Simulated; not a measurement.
# ReF6Rb2, PBE: a self-consistent calculation at fixed positions

Program: an electronic-structure code (development build), plane waves with its own PAW datasets. The cell is strained, with displaced atoms. It was generated, and needn't be a real material.

## Input

Lengths are in Å, energies in eV and positions fractional. Keys for the starting density, mixing and convergence are left out.

```yaml
crystal:
  lattice:
    - [3.296368, 5.103086, 0.047047]
    - [-3.042928, 4.956762, 0.188454]
    - [-0.111324, 0.10704, 4.725057]
  atoms:
    - { symbol: Re, position: [0.00557, 0.988691, 0.001] }
    - { symbol: F, position: [0.311264, 0.844647, 0.213914] }
    - { symbol: F, position: [0.849592, 0.316427, 0.217232] }
    - { symbol: F, position: [0.841024, 0.849613, 0.223753] }
    - { symbol: F, position: [0.173591, 0.158444, 0.783146] }
    - { symbol: F, position: [0.155171, 0.677433, 0.785352] }
    - { symbol: F, position: [0.69434, 0.15908, 0.771001] }
    - { symbol: Rb, position: [0.336926, 0.330219, 0.307041] }
    - { symbol: Rb, position: [0.657181, 0.676534, 0.690705] }
kpoints:
  mp_grid: { grid: [4, 4, 4], shift: [0.0, 0.0, 0.0] }
magnetization:
  spin_polarized: false
scf:
  occupations: { method: fermi_dirac }
  lower_state_search: "off"
hamiltonian:
  pseudopotentials: { kind: paw }
  xc: pbe
basis:
  ecutwfc: 420
```

## Result

- Free energy: -22257.3418 eV per cell, -2473.0380 eV per atom (its zero depends on the PAW datasets)
- Energy extrapolated to zero smearing: -22257.1514 eV per cell
- Valence electrons: 75
- k-points at the start of the run: 36
- Spin: not polarised

Electrons near each atom are the smooth valence density's integral over a sphere (radii in Å: Re 1.40, F 0.96, Rb 1.40). The spheres may overlap, only waves up to 11 Å⁻¹ are summed, and the values aren't ionic charges.

| Atom | Electrons |
|---|---|
| Re 1 | 14.28 |
| F 2 | 6.74 |
| F 3 | 6.69 |
| F 4 | 6.79 |
| F 5 | 6.73 |
| F 6 | 6.71 |
| F 7 | 6.71 |
| Rb 8 | 7.46 |
| Rb 9 | 7.46 |

Long-wave Fourier components of the smooth valence density, as its integral over the cell times exp(-iG·r), in electrons:

| h k l | d, Å | Re | Im |
|---|---|---|---|
| 1 0 0 | 5.479 | 14.1 | -0.89 |
| 0 1 0 | 5.237 | 14.6 | 0.50 |
| 1 1 0 | 5.021 | 13.5 | 0.60 |
| 0 0 1 | 4.717 | 14.1 | -0.03 |
| 0 1 1 | 3.623 | 12.8 | 0.50 |
| 1 0 -1 | 3.602 | 12.5 | -0.55 |
| 1 0 1 | 3.548 | 13.6 | -1.90 |
| 1 1 1 | 3.523 | 11.6 | -0.70 |
| 0 1 -1 | 3.398 | 11.2 | 1.17 |
| 1 1 -1 | 3.359 | 13.3 | 0.35 |
| 1 -1 0 | 3.164 | 6.40 | -0.33 |
| 2 1 0 | 3.022 | 6.03 | 1.81 |
| 1 2 0 | 2.900 | 5.19 | 0.98 |
| 2 0 0 | 2.739 | -12.2 | 0.21 |

This state isn't known to be the ground state.
